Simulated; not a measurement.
# Gd3OsC4, a composed functional: a self-consistent calculation at fixed positions

Program: an electronic-structure code (development build), plane waves with its own PAW datasets. The cell is a known structure type with other elements put in, then strained and with its atoms displaced. It was generated, and needn't be a real material.

## Input

Lengths are in Å, energies in eV and positions fractional. Keys for the starting density, mixing and convergence are left out.

```yaml
crystal:
  lattice:
    - [-0.007269, 4.79208, 0.009929]
    - [3.544241, -0.005399, 0.005412]
    - [1.758435, 2.379645, -6.556024]
  atoms:
    - { symbol: Gd, position: [0.493317, 0.985739, 0.002816] }
    - { symbol: Gd, position: [0.191728, 0.1751, 0.622668] }
    - { symbol: Gd, position: [0.828576, 0.77018, 0.368707] }
    - { symbol: Os, position: [0.022618, 0.502961, 0.000182] }
    - { symbol: C, position: [0.54246, 0.391645, 0.265352] }
    - { symbol: C, position: [0.205547, 0.368327, 0.252129] }
    - { symbol: C, position: [0.435552, 0.593051, 0.753435] }
    - { symbol: C, position: [0.810237, 0.657589, 0.728724] }
kpoints:
  mp_grid: { grid: [4, 5, 3], shift: [0.5, 0.0, 0.5] }
magnetization:
  spin_polarized: false
scf:
  occupations: { method: fermi_dirac }
  lower_state_search: "off"
hamiltonian:
  pseudopotentials: { kind: paw }
  xc:
    exchange: { pbe: { weight: 1.0, kappa: 0.521, mu: 0.2281 } }
    correlation: { pbe: { weight: 1.0, beta: 0.0631 } }
basis:
  ecutwfc: 420
```

## Result

- Free energy: -40363.3437 eV per cell, -5045.4180 eV per atom (its zero depends on the PAW datasets)
- Energy extrapolated to zero smearing: -40362.3230 eV per cell
- Valence electrons: 86
- k-points at the start of the run: 30
- Spin: not polarised

Electrons near each atom are the smooth valence density's integral over a sphere (radii in Å: Gd 1.40, Os 1.40, C 1.06). The spheres may overlap, only waves up to 11 Å⁻¹ are summed, and the values aren't ionic charges.

| Atom | Electrons |
|---|---|
| Gd 1 | 16.13 |
| Gd 2 | 16.11 |
| Gd 3 | 16.13 |
| Os 4 | 14.92 |
| C 5 | 3.78 |
| C 6 | 3.86 |
| C 7 | 3.78 |
| C 8 | 3.68 |

Long-wave Fourier components of the smooth valence density, as its integral over the cell times exp(-iG·r), in electrons:

| h k l | d, Å | Re | Im |
|---|---|---|---|
| 0 0 1 | 6.564 | 7.05 | -0.91 |
| 1 0 0 | 4.508 | 5.98 | -3.58 |
| 1 0 1 | 4.495 | 4.50 | -2.50 |
| 0 1 0 | 3.424 | 0.70 | 2.50 |
| 0 1 1 | 3.419 | 5.59 | 3.43 |
| 0 0 2 | 3.282 | 10.5 | -0.47 |
| 1 0 -1 | 3.238 | -19.5 | -0.87 |
| 1 0 2 | 3.225 | -18.4 | -1.62 |
| 1 -1 0 | 2.854 | 5.89 | -2.98 |
| 1 1 1 | 2.845 | 4.26 | 2.91 |
| 0 1 -1 | 2.758 | -9.48 | -1.56 |
| 0 1 2 | 2.750 | -9.95 | -3.64 |
| 1 -1 -1 | 2.617 | -27.9 | 4.47 |
| 1 -1 1 | 2.617 | -31.4 | 5.00 |

This state isn't known to be the ground state.
